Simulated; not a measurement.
# Cu2SiBGd, r2SCAN: a self-consistent calculation at fixed positions

Program: an electronic-structure code (development build), plane waves with its own PAW datasets. The cell is a crystal's, with a point defect. It was generated, and needn't be a real material.

## Input

Lengths are in Å, energies in eV and positions fractional. Keys for the starting density, mixing and convergence are left out.

```yaml
crystal:
  lattice:
    - [-0.084705, 3.818393, 0.03977]
    - [3.808474, -0.084705, -0.04218]
    - [1.91562, 1.816179, -4.759053]
  atoms:
    - { symbol: Cu, position: [0.773978, 0.288077, 0.470588] }
    - { symbol: Cu, position: [0.237924, 0.760191, 0.530453] }
    - { symbol: Si, position: [0.369024, 0.386816, 0.260778] }
    - { symbol: B, position: [0.654399, 0.660856, 0.725177] }
    - { symbol: Gd, position: [0.001598, 0.022751, 0.994009] }
kpoints:
  mp_grid: { grid: [5, 5, 4], shift: [0.5, 0.5, 0.5] }
magnetization:
  spin_polarized: false
scf:
  occupations: { method: fermi_dirac }
  lower_state_search: standard
hamiltonian:
  pseudopotentials: { kind: paw }
  xc: r2scan
basis:
  ecutwfc: 500
```

## Result

- Free energy: -23397.2127 eV per cell, -4679.4425 eV per atom (its zero depends on the PAW datasets)
- Energy extrapolated to zero smearing: -23397.1353 eV per cell
- Valence electrons: 63
- k-points at the start of the run: 50
- Spin: not polarised

Electrons near each atom are the smooth valence density's integral over a sphere (radii in Å: Cu 1.40, Si 1.40, B 1.15, Gd 1.40). The spheres may overlap, only waves up to 11 Å⁻¹ are summed, and the values aren't ionic charges.

| Atom | Electrons |
|---|---|
| Cu 1 | 19.25 |
| Cu 2 | 19.19 |
| Si 3 | 3.97 |
| B 4 | 2.63 |
| Gd 5 | 15.94 |

Long-wave Fourier components of the smooth valence density, as its integral over the cell times exp(-iG·r), in electrons:

| h k l | d, Å | Re | Im |
|---|---|---|---|
| 0 0 1 | 4.756 | -19.7 | 0.36 |
| 1 0 0 | 3.566 | 13.5 | -0.02 |
| 0 1 1 | 3.559 | 6.52 | -0.59 |
| 1 0 1 | 3.516 | 11.9 | 0.23 |
| 0 1 0 | 3.507 | 6.93 | -0.88 |
| 1 -1 0 | 2.755 | -16.2 | -1.77 |
| 1 1 1 | 2.637 | -15.9 | 3.82 |
| 1 0 -1 | 2.463 | 2.08 | -0.05 |
| 0 1 2 | 2.462 | 17.2 | -2.08 |
| 1 -1 -1 | 2.416 | 33.4 | 3.36 |
| 1 0 2 | 2.414 | 2.73 | 0.58 |
| 0 1 -1 | 2.410 | 16.4 | -2.53 |
| 0 0 2 | 2.378 | 30.8 | 0.34 |
| 1 -1 1 | 2.353 | 32.9 | 4.60 |

This state isn't known to be the ground state.
